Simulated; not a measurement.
# TeNi3O6, a composed functional: a self-consistent calculation at fixed positions

Program: an electronic-structure code (development build), plane waves with its own PAW datasets. The cell matches entry 1538359 of the Crystallography Open Database, at 1.000 times its volume per atom.

## Input

Lengths are in Å, energies in eV and positions fractional. Keys for the starting density, mixing and convergence are left out.

```yaml
crystal:
  lattice:
    - [2.55156046, 1.47314491, 4.58510864]
    - [-2.55156046, 1.47314491, 4.58510864]
    - [0.0, -2.94628981, 4.58510864]
  atoms:
    - { symbol: Te, position: [0.148, 0.148, 0.148] }
    - { symbol: Ni, position: [0.648, 0.648, 0.648] }
    - { symbol: Ni, position: [0.352, 0.352, 0.352] }
    - { symbol: O, position: [0.444, 0.056, 0.75] }
    - { symbol: O, position: [0.75, 0.444, 0.056] }
    - { symbol: O, position: [0.056, 0.75, 0.444] }
    - { symbol: Ni, position: [0.852, 0.852, 0.852] }
    - { symbol: O, position: [0.556, 0.944, 0.25] }
    - { symbol: O, position: [0.25, 0.556, 0.944] }
    - { symbol: O, position: [0.944, 0.25, 0.556] }
kpoints:
  mp_grid: { grid: [4, 4, 4], shift: [0.0, 0.0, 0.0] }
magnetization:
  spin_polarized: false
scf:
  occupations: { method: gaussian, width: 0.0131 }
  lower_state_search: "off"
hamiltonian:
  pseudopotentials: { kind: paw }
  xc: { exchange: { pbe: 0.29, rpbe: 0.71 }, correlation: lda }
basis:
  ecutwfc: 420
```

## Result

- Free energy: -28117.2133 eV per cell, -2811.7213 eV per atom (its zero depends on the PAW datasets)
- Energy extrapolated to zero smearing: -28117.2130 eV per cell
- Valence electrons: 106
- k-points at the start of the run: 14
- Spin: not polarised

Electrons near each atom are the smooth valence density's integral over a sphere (radii in Å: Te 1.40, Ni 1.38, O 0.95). The spheres may overlap, only waves up to 11 Å⁻¹ are summed, and the values aren't ionic charges.

| Atom | Electrons |
|---|---|
| Te 1 | 14.62 |
| Ni 2 | 17.82 |
| Ni 3 | 17.92 |
| O 4 | 5.74 |
| O 5 | 5.74 |
| O 6 | 5.74 |
| Ni 7 | 17.92 |
| O 8 | 5.70 |
| O 9 | 5.70 |
| O 10 | 5.70 |

Long-wave Fourier components of the smooth valence density, as its integral over the cell times exp(-iG·r), in electrons:

| h k l | d, Å | Re | Im |
|---|---|---|---|
| 1 1 1 | 4.585 | 3.36 | 1.31 |
| 1 0 0 | 4.208 | -2.27 | 3.01 |
| 0 0 1 | 4.208 | -2.27 | 3.01 |
| 0 1 0 | 4.208 | -2.27 | 3.01 |
| 1 0 1 | 3.718 | -18.7 | 3.86 |
| 0 1 1 | 3.718 | -18.7 | 3.86 |
| 1 1 0 | 3.718 | -18.7 | 3.86 |
| 1 1 2 | 2.714 | -36.8 | -2.43 |
| 1 2 1 | 2.714 | -36.8 | -2.43 |
| 2 1 1 | 2.714 | -36.8 | -2.43 |
| 1 -1 0 | 2.552 | 33.8 | -0.06 |
| 1 0 -1 | 2.552 | 33.8 | 0.06 |
| 0 1 -1 | 2.552 | 33.8 | -0.06 |
| 2 1 2 | 2.336 | 0.27 | -4.49 |

This state isn't known to be the ground state.
